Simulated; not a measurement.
# O6Ba2MoMn, r2SCAN: a self-consistent calculation at fixed positions

Program: an electronic-structure code (development build), plane waves with its own PAW datasets. The cell is disordered. It was generated, and needn't be a real material.

## Input

Lengths are in Å, energies in eV and positions fractional. Keys for the starting density, mixing and convergence are left out.

```yaml
crystal:
  lattice:
    - [4.80028, -0.066573, 0.710444]
    - [0.548234, 5.250355, -0.066848]
    - [0.008321, -0.128869, 5.582955]
  atoms:
    - { symbol: O, position: [0.500897, 0.919386, 0.488148] }
    - { symbol: O, position: [0.315626, 0.348302, 0.614524] }
    - { symbol: O, position: [0.405173, 0.631309, 0.547908] }
    - { symbol: O, position: [0.602007, 0.867798, 0.195924] }
    - { symbol: O, position: [0.1848, 0.835753, 0.43685] }
    - { symbol: O, position: [0.854463, 0.253904, 0.368572] }
    - { symbol: Ba, position: [0.30204, 0.407773, 0.173197] }
    - { symbol: Ba, position: [0.884257, 0.164186, 0.802271] }
    - { symbol: Mo, position: [0.40472, 0.853649, 0.873317] }
    - { symbol: Mn, position: [0.831174, 0.64905, 0.55287] }
kpoints:
  mp_grid: { grid: [4, 4, 3], shift: [0.0, 0.0, 0.5] }
magnetization:
  spin_polarized: false
scf:
  occupations: { method: fermi_dirac, width: 0.0175 }
  lower_state_search: "off"
hamiltonian:
  pseudopotentials: { kind: paw }
  xc: r2scan
basis:
  ecutwfc: 500
```

## Result

- Free energy: -24193.1370 eV per cell, -2419.3137 eV per atom (its zero depends on the PAW datasets)
- Energy extrapolated to zero smearing: -24193.1335 eV per cell
- Valence electrons: 85
- k-points at the start of the run: 26
- Spin: not polarised

Electrons near each atom are the smooth valence density's integral over a sphere (radii in Å: O 0.95, Ba 1.40, Mo 1.40, Mn 1.40). The spheres may overlap, only waves up to 11 Å⁻¹ are summed, and the values aren't ionic charges.

| Atom | Electrons |
|---|---|
| O 1 | 5.64 |
| O 2 | 5.59 |
| O 3 | 5.71 |
| O 4 | 5.55 |
| O 5 | 5.58 |
| O 6 | 5.55 |
| Ba 7 | 7.53 |
| Ba 8 | 7.55 |
| Mo 9 | 12.71 |
| Mn 10 | 14.45 |

Long-wave Fourier components of the smooth valence density, as its integral over the cell times exp(-iG·r), in electrons:

| h k l | d, Å | Re | Im |
|---|---|---|---|
| 0 0 1 | 5.516 | -20.8 | 6.32 |
| 0 1 0 | 5.253 | 1.18 | 15.1 |
| 1 0 0 | 4.778 | -10.6 | -1.74 |
| 1 0 1 | 3.918 | -4.68 | -6.41 |
| 0 1 -1 | 3.901 | 13.2 | -8.78 |
| 0 1 1 | 3.714 | 5.55 | -7.37 |
| 1 1 0 | 3.712 | -6.93 | -11.2 |
| 1 -1 0 | 3.381 | -6.59 | 10.9 |
| 1 0 -1 | 3.367 | -6.73 | -4.72 |
| 1 1 1 | 3.206 | 8.94 | -0.62 |
| 1 -1 1 | 3.080 | -0.64 | 9.66 |
| 1 1 -1 | 2.967 | -0.57 | -0.35 |
| 0 0 2 | 2.758 | 10.6 | -0.71 |
| 1 -1 -1 | 2.719 | -6.41 | 7.01 |

This state isn't known to be the ground state.
